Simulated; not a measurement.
# YCsS2, r2SCAN: a self-consistent calculation at fixed positions

Program: an electronic-structure code (development build), plane waves with its own PAW datasets. The cell is a known structure type with other elements put in, at an estimated volume. It was generated, and needn't be a real material.

## Input

Lengths are in Å, energies in eV and positions fractional. Keys for the starting density, mixing and convergence are left out.

```yaml
crystal:
  lattice:
    - [4.102952, 0.0, 0.0]
    - [-2.051476, 3.553263, 0.0]
    - [0.0, -2.368839, 7.442232]
  atoms:
    - { symbol: "Y", position: [0.5, 0.0, 0.5] }
    - { symbol: Cs, position: [0.0, 0.0, 0.0] }
    - { symbol: S, position: [0.23444, 0.46888, 0.70332] }
    - { symbol: S, position: [0.76556, 0.53112, 0.29668] }
kpoints:
  mp_grid: { grid: [5, 5, 3], shift: [0.0, 0.0, 0.5] }
magnetization:
  spin_polarized: false
scf:
  occupations: { method: fermi_dirac }
  lower_state_search: "off"
hamiltonian:
  pseudopotentials: { kind: paw }
  xc: r2scan
basis:
  ecutwfc: 500
```

## Result

- Free energy: -11365.5081 eV per cell, -2841.3770 eV per atom (its zero depends on the PAW datasets)
- Energy extrapolated to zero smearing: -11365.5081 eV per cell
- Valence electrons: 32
- k-points at the start of the run: 24
- Spin: not polarised

Electrons near each atom are the smooth valence density's integral over a sphere (radii in Å: Y 1.40, Cs 1.40, S 1.32). The spheres may overlap, only waves up to 11 Å⁻¹ are summed, and the values aren't ionic charges.

| Atom | Electrons |
|---|---|
| Y 1 | 8.72 |
| Cs 2 | 6.75 |
| S 3 | 5.42 |
| S 4 | 5.42 |

Long-wave Fourier components of the smooth valence density, as the integral over the cell of the density times exp(-iG·r), in electrons:

| h k l | d, Å | Re | Im |
|---|---|---|---|
| 0 0 1 | 7.442 | -5.17 | 0.00 |
| 0 0 2 | 3.721 | 4.58 | 0.00 |
| 1 0 0 | 3.509 | -1.41 | 0.00 |
| 1 -1 0 | 3.509 | -1.41 | 0.00 |
| 0 1 -1 | 3.509 | -1.41 | 0.00 |
| 0 1 0 | 3.386 | 3.19 | 0.00 |
| 1 0 -1 | 3.386 | 3.19 | 0.00 |
| 1 -1 1 | 3.386 | 3.19 | 0.00 |
| 1 0 1 | 2.997 | 13.2 | 0.00 |
| 1 -1 -1 | 2.997 | 13.2 | 0.00 |
| 0 1 -2 | 2.997 | 13.2 | 0.00 |
| 0 1 1 | 2.780 | -0.04 | 0.00 |
| 1 0 -2 | 2.780 | -0.04 | 0.00 |
| 1 -1 2 | 2.780 | -0.04 | 0.00 |

This state isn't known to be the ground state.
